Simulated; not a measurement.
# O2CaCu, r2SCAN: a self-consistent calculation at fixed positions

Program: an electronic-structure code (development build), plane waves with its own PAW datasets. The cell is a known structure type with other elements put in, then strained and with its atoms displaced. It was generated, and needn't be a real material.

## Input

Lengths are in Å, energies in eV and positions fractional. Keys for the starting density, mixing and convergence are left out.

```yaml
crystal:
  lattice:
    - [1.593511, 2.768293, 0.00593]
    - [-1.610685, 2.778208, -0.000624]
    - [0.016485, -1.843803, 5.252033]
  atoms:
    - { symbol: O, position: [0.256744, 0.243504, 0.738195] }
    - { symbol: O, position: [0.764677, 0.757556, 0.254872] }
    - { symbol: Ca, position: [0.50648, 0.499381, 0.500528] }
    - { symbol: Cu, position: [0.994484, 0.99001, 0.989922] }
kpoints:
  mp_grid: { grid: [7, 7, 4], shift: [0.0, 0.0, 0.0] }
magnetization:
  spin_polarized: false
scf:
  occupations: { method: tetrahedron }
  lower_state_search: "off"
hamiltonian:
  pseudopotentials: { kind: paw }
  xc: r2scan
basis:
  ecutwfc: 500
```

## Result

- Free energy: -9591.2681 eV per cell, -2397.8170 eV per atom (its zero depends on the PAW datasets)
- Valence electrons: 41
- k-points at the start of the run: 99
- Spin: not polarised

Electrons near each atom are the smooth valence density's integral over a sphere (radii in Å: O 0.95, Ca 1.40, Cu 1.40). The spheres may overlap, only waves up to 11 Å⁻¹ are summed, and the values aren't ionic charges.

| Atom | Electrons |
|---|---|
| O 1 | 5.66 |
| O 2 | 5.64 |
| Ca 3 | 8.95 |
| Cu 4 | 18.19 |

Long-wave Fourier components of the smooth valence density, as its integral over the cell times exp(-iG·r), in electrons:

| h k l | d, Å | Re | Im |
|---|---|---|---|
| 0 0 1 | 5.254 | 8.55 | 1.09 |
| 0 1 0 | 2.738 | 8.99 | 0.84 |
| 1 1 -1 | 2.730 | 8.49 | 0.67 |
| 1 0 0 | 2.727 | 8.84 | 0.67 |
| 0 0 2 | 2.627 | 10.4 | 1.33 |
| 0 1 -1 | 2.625 | 10.4 | 0.23 |
| 1 1 0 | 2.618 | 10.4 | 1.72 |
| 1 0 -1 | 2.607 | 10.4 | 0.15 |
| 0 1 1 | 2.270 | 23.8 | 1.71 |
| 1 0 1 | 2.269 | 23.8 | 0.72 |
| 1 1 -2 | 2.266 | 23.8 | -1.31 |
| 0 1 -2 | 2.088 | 8.40 | -0.81 |
| 1 1 1 | 2.084 | 8.65 | 2.01 |
| 1 0 -2 | 2.075 | 8.48 | -1.01 |

This state isn't known to be the ground state.
